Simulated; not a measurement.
# GdSi6, a composed functional: a self-consistent calculation at fixed positions

Program: an electronic-structure code (development build), plane waves with its own PAW datasets. The cell is a known structure type with other elements put in, at an estimated volume. It was generated, and needn't be a real material.

## Input

Lengths are in Å, energies in eV and positions fractional. Keys for the starting density, mixing and convergence are left out.

```yaml
crystal:
  lattice:
    - [5.003652, 0.0, 0.0]
    - [0.0, 5.003652, 0.0]
    - [0.0, 0.0, 5.003652]
  atoms:
    - { symbol: Gd, position: [0.0, 0.0, 0.0] }
    - { symbol: Si, position: [0.207, 0.5, 0.5] }
    - { symbol: Si, position: [0.5, 0.207, 0.5] }
    - { symbol: Si, position: [0.793, 0.5, 0.5] }
    - { symbol: Si, position: [0.5, 0.793, 0.5] }
    - { symbol: Si, position: [0.5, 0.5, 0.207] }
    - { symbol: Si, position: [0.5, 0.5, 0.793] }
kpoints:
  mp_grid: { grid: [4, 4, 4], shift: [0.5, 0.5, 0.5] }
magnetization:
  spin_polarized: false
scf:
  occupations: { method: fermi_dirac }
  lower_state_search: standard
hamiltonian:
  pseudopotentials: { kind: paw }
  xc: { exchange: r2scan, correlation: pbe }
basis:
  ecutwfc: 500
```

## Result

- Free energy: -13159.2841 eV per cell, -1879.8977 eV per atom (its zero depends on the PAW datasets)
- Energy extrapolated to zero smearing: -13159.2116 eV per cell
- Valence electrons: 42
- k-points at the start of the run: 32 (the crystal's symmetry wasn't imposed)
- Spin: not polarised

Electrons near each atom are the smooth valence density's integral over a sphere (radii in Å: Gd 1.40, Si 1.40). The spheres may overlap, only waves up to 11 Å⁻¹ are summed, and the values aren't ionic charges.

| Atom | Electrons |
|---|---|
| Gd 1 | 15.72 |
| Si 2 | 4.88 |
| Si 3 | 4.88 |
| Si 4 | 4.88 |
| Si 5 | 4.88 |
| Si 6 | 4.88 |
| Si 7 | 4.88 |

Long-wave Fourier components of the smooth valence density, as its integral over the cell times exp(-iG·r), in electrons:

| h k l | d, Å | Re | Im |
|---|---|---|---|
| 0 0 1 | 5.004 | 5.24 | 0.00 |
| 0 1 0 | 5.004 | 5.24 | 0.00 |
| 1 0 0 | 5.004 | 5.24 | 0.00 |
| 0 1 1 | 3.538 | 13.5 | 0.00 |
| 0 1 -1 | 3.538 | 13.5 | 0.00 |
| 1 0 1 | 3.538 | 13.5 | 0.00 |
| 1 0 -1 | 3.538 | 13.5 | 0.00 |
| 1 1 0 | 3.538 | 13.5 | 0.00 |
| 1 -1 0 | 3.538 | 13.5 | 0.00 |
| 1 1 1 | 2.889 | 11.6 | 0.00 |
| 1 1 -1 | 2.889 | 11.6 | 0.00 |
| 1 -1 1 | 2.889 | 11.6 | 0.00 |
| 1 -1 -1 | 2.889 | 11.6 | 0.00 |
| 0 0 2 | 2.502 | 10.6 | 0.00 |

This state isn't known to be the ground state.
